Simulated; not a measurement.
# Cu2O2, a composed functional: a self-consistent calculation at fixed positions

Program: an electronic-structure code (development build), plane waves with its own PAW datasets. The cell is a known structure type with other elements put in, at an estimated volume. It was generated, and needn't be a real material.

## Input

Lengths are in Å, energies in eV and positions fractional. Keys for the starting density, mixing and convergence are left out.

```yaml
crystal:
  lattice:
    - [3.210558, 0.0, 0.0]
    - [-1.605279, 2.780429, 0.0]
    - [0.0, 0.0, 5.145392]
  atoms:
    - { symbol: Cu, position: [0.66667, 0.33333, 0.0], spin: 1.0 }
    - { symbol: Cu, position: [0.33334, 0.66667, 0.5], spin: 1.0 }
    - { symbol: O, position: [0.66667, 0.33333, 0.345], spin: 0.0 }
    - { symbol: O, position: [0.33334, 0.66667, 0.845], spin: 0.0 }
kpoints:
  mp_grid: { grid: [6, 6, 4], shift: [0, 0, 0] }
magnetization:
  spin_polarized: true
scf:
  occupations: { method: fermi_dirac }
hamiltonian:
  pseudopotentials: { kind: paw }
  xc: { exchange: pbesol, correlation: pbesol, exx: { coeff: 0.084 } }
basis:
  ecutwfc: 420
```

## Result

- Free energy: -14302.8086 eV per cell, -3575.7022 eV per atom (its zero depends on the PAW datasets)
- Energy extrapolated to zero smearing: -14302.7745 eV per cell
- Valence electrons: 50
- k-points at the start of the run: 21
- Spin: collinear
- Total spin moment of the cell: about -1.9 μB

Electrons near each atom are the smooth valence density's integral over a sphere (radii in Å: Cu 1.40, O 0.95). The spheres may overlap, only waves up to 11 Å⁻¹ are summed, and the values aren't ionic charges. The spin moments are the program's own, from other spheres that don't overlap.

| Atom | Electrons | Spin moment, μB |
|---|---|---|
| Cu 1 | 19.23 | -0.58 |
| Cu 2 | 19.23 | -0.58 |
| O 3 | 5.68 | -0.34 |
| O 4 | 5.68 | -0.34 |

Long-wave Fourier components of the smooth valence density, as its integral over the cell times exp(-iG·r), in electrons:

| h k l | d, Å | Re | Im |
|---|---|---|---|
| 1 0 0 | 2.780 | -18.2 | 0.00 |
| 1 -1 0 | 2.780 | -18.2 | 0.00 |
| 0 1 0 | 2.780 | -18.2 | 0.00 |
| 0 0 2 | 2.573 | 24.0 | 7.35 |
| 1 0 1 | 2.446 | 5.42 | 18.9 |
| 1 0 -1 | 2.446 | -5.42 | 18.9 |
| 1 -1 1 | 2.446 | -5.42 | -18.9 |
| 1 -1 -1 | 2.446 | 5.42 | -18.9 |
| 0 1 1 | 2.446 | -5.42 | -18.9 |
| 0 1 -1 | 2.446 | 5.42 | -18.9 |
| 1 0 2 | 1.888 | -9.90 | -2.51 |
| 1 0 -2 | 1.888 | -9.90 | 2.51 |
| 1 -1 2 | 1.888 | -9.90 | -2.51 |
| 1 -1 -2 | 1.888 | -9.90 | 2.51 |

This state isn't known to be the ground state.
